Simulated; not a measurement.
# F12Bi2Ag, PBE: a self-consistent calculation at fixed positions

Program: an electronic-structure code (development build), plane waves with its own PAW datasets. The cell matches entry 4331385 of the Crystallography Open Database, at 1.020 times its volume per atom.

## Input

Lengths are in Å, energies in eV and positions fractional. Keys for the starting density, mixing and convergence are left out.

```yaml
crystal:
  lattice:
    - [5.253063, 0.0, 0.0]
    - [2.366526, 5.093578, 0.0]
    - [0.167951, 2.307754, 8.691302]
  atoms:
    - { symbol: F, position: [0.323, 0.245, 0.223] }
    - { symbol: F, position: [0.677, 0.755, 0.777] }
    - { symbol: F, position: [0.134, 0.789, 0.286] }
    - { symbol: F, position: [0.866, 0.211, 0.714] }
    - { symbol: F, position: [0.682, 0.764, 0.126] }
    - { symbol: F, position: [0.318, 0.236, 0.874] }
    - { symbol: F, position: [0.771, 0.237, 0.37] }
    - { symbol: F, position: [0.229, 0.763, 0.63] }
    - { symbol: Bi, position: [0.7261, 0.01872, 0.22639] }
    - { symbol: Bi, position: [0.2739, 0.98128, 0.77361] }
    - { symbol: F, position: [0.684, 0.773, 0.427] }
    - { symbol: F, position: [0.316, 0.227, 0.573] }
    - { symbol: F, position: [0.8, 0.25, 0.048] }
    - { symbol: F, position: [0.2, 0.75, 0.952] }
    - { symbol: Ag, position: [0.5, 0.5, 0.5] }
kpoints:
  mp_grid: { grid: [4, 4, 2], shift: [0.0, 0.5, 0.0] }
magnetization:
  spin_polarized: false
scf:
  occupations: { method: fermi_dirac }
  lower_state_search: "off"
hamiltonian:
  pseudopotentials: { kind: paw }
  xc: pbe
basis:
  ecutwfc: 420
```

## Result

- Free energy: -42075.4253 eV per cell, -2805.0284 eV per atom (its zero depends on the PAW datasets)
- Energy extrapolated to zero smearing: -42075.3614 eV per cell
- Valence electrons: 133
- k-points at the start of the run: 16
- Spin: not polarised

Electrons near each atom are the smooth valence density's integral over a sphere (radii in Å: F 0.96, Bi 1.40, Ag 1.40). The spheres may overlap, only waves up to 11 Å⁻¹ are summed, and the values aren't ionic charges.

| Atom | Electrons |
|---|---|
| F 1 | 6.68 |
| F 2 | 6.68 |
| F 3 | 6.70 |
| F 4 | 6.70 |
| F 5 | 6.68 |
| F 6 | 6.68 |
| F 7 | 6.69 |
| F 8 | 6.69 |
| Bi 9 | 13.40 |
| Bi 10 | 13.40 |
| F 11 | 6.70 |
| F 12 | 6.70 |
| F 13 | 6.67 |
| F 14 | 6.67 |
| Ag 15 | 17.84 |

Long-wave Fourier components of the smooth valence density, as the integral over the cell of the density times exp(-iG·r), in electrons:

| h k l | d, Å | Re | Im |
|---|---|---|---|
| 0 0 1 | 8.691 | -13.4 | 0.00 |
| 0 1 0 | 4.923 | 13.6 | 0.00 |
| 0 1 1 | 4.851 | 15.2 | 0.00 |
| 1 0 0 | 4.743 | -20.7 | 0.00 |
| 1 1 0 | 4.521 | 14.8 | 0.00 |
| 0 0 2 | 4.346 | -10.6 | 0.00 |
| 1 0 -1 | 4.338 | -10.3 | 0.00 |
| 1 1 1 | 4.275 | 10.6 | 0.00 |
| 1 0 1 | 4.008 | 39.3 | 0.00 |
| 0 1 -1 | 3.878 | 16.3 | 0.00 |
| 1 1 -1 | 3.791 | -36.6 | 0.00 |
| 0 1 2 | 3.774 | -36.1 | 0.00 |
| 1 1 2 | 3.390 | 17.8 | 0.00 |
| 1 0 -2 | 3.365 | -15.2 | 0.00 |

This state isn't known to be the ground state.
